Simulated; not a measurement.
# Cd2In2Li4S8, PBE: a self-consistent calculation at fixed positions

Program: an electronic-structure code (development build), plane waves with its own PAW datasets. The cell is a known structure type with other elements put in, then strained and with its atoms displaced. It was generated, and needn't be a real material.

## Input

Lengths are in Å, energies in eV and positions fractional. Keys for the starting density, mixing and convergence are left out.

```yaml
crystal:
  lattice:
    - [7.84072, 0.081665, 0.057805]
    - [0.072296, 6.526625, 0.043755]
    - [0.04758, 0.040682, 6.522775]
  atoms:
    - { symbol: Cd, position: [0.98582, 0.859143, 0.382601] }
    - { symbol: Cd, position: [0.503651, 0.15234, 0.87384] }
    - { symbol: In, position: [0.494381, 0.838083, 0.376684] }
    - { symbol: In, position: [0.999542, 0.164888, 0.871595] }
    - { symbol: Li, position: [0.750964, 0.668355, 0.88412] }
    - { symbol: Li, position: [0.759779, 0.325635, 0.373618] }
    - { symbol: Li, position: [0.234082, 0.665211, 0.880857] }
    - { symbol: Li, position: [0.269216, 0.342601, 0.370487] }
    - { symbol: S, position: [0.008586, 0.880407, 0.779238] }
    - { symbol: S, position: [0.500349, 0.135635, 0.270991] }
    - { symbol: S, position: [0.722384, 0.663544, 0.249152] }
    - { symbol: S, position: [0.778141, 0.322314, 0.73927] }
    - { symbol: S, position: [0.272718, 0.652467, 0.257599] }
    - { symbol: S, position: [0.228961, 0.329577, 0.749184] }
    - { symbol: S, position: [0.50131, 0.805044, 0.715511] }
    - { symbol: S, position: [0.987523, 0.19469, 0.215805] }
kpoints:
  mp_grid: { grid: [3, 3, 3], shift: [0.0, 0.0, 0.0] }
magnetization:
  spin_polarized: false
scf:
  occupations: { method: fermi_dirac }
  lower_state_search: "off"
hamiltonian:
  pseudopotentials: { kind: paw }
  xc: pbe
basis:
  ecutwfc: 420
```

## Result

- Free energy: -35745.3542 eV per cell, -2234.0846 eV per atom (its zero depends on the PAW datasets)
- Energy extrapolated to zero smearing: -35745.2099 eV per cell
- Valence electrons: 126
- k-points at the start of the run: 14
- Spin: not polarised

Electrons near each atom are the smooth valence density's integral over a sphere (radii in Å: Cd 1.40, In 1.40, Li 1.40, S 1.32). The spheres may overlap, only waves up to 11 Å⁻¹ are summed, and the values aren't ionic charges.

| Atom | Electrons |
|---|---|
| Cd 1 | 18.70 |
| Cd 2 | 18.72 |
| In 3 | 12.36 |
| In 4 | 12.58 |
| Li 5 | 2.84 |
| Li 6 | 3.09 |
| Li 7 | 2.91 |
| Li 8 | 3.08 |
| S 9 | 5.81 |
| S 10 | 5.65 |
| S 11 | 5.43 |
| S 12 | 5.49 |
| S 13 | 5.41 |
| S 14 | 5.44 |
| S 15 | 5.46 |
| S 16 | 5.48 |

Long-wave Fourier components of the smooth valence density, as its integral over the cell times exp(-iG·r), in electrons:

| h k l | d, Å | Re | Im |
|---|---|---|---|
| 1 0 0 | 7.839 | -0.01 | 1.84 |
| 0 1 0 | 6.525 | 28.6 | -1.76 |
| 0 0 1 | 6.522 | -1.06 | 0.65 |
| 1 1 0 | 5.069 | 1.21 | 6.89 |
| 1 0 1 | 5.050 | -5.27 | -6.20 |
| 1 0 -1 | 4.978 | -7.40 | 5.04 |
| 1 -1 0 | 4.963 | 1.21 | -3.54 |
| 0 1 1 | 4.642 | 24.7 | -25.0 |
| 0 1 -1 | 4.584 | -26.4 | -26.7 |
| 1 1 1 | 4.040 | -4.98 | -4.27 |
| 1 1 -1 | 3.965 | -5.50 | 4.10 |
| 1 -1 -1 | 3.950 | -7.20 | 4.67 |
| 1 -1 1 | 3.949 | -4.76 | -6.50 |
| 2 0 0 | 3.919 | 41.0 | 3.33 |

This state isn't known to be the ground state.
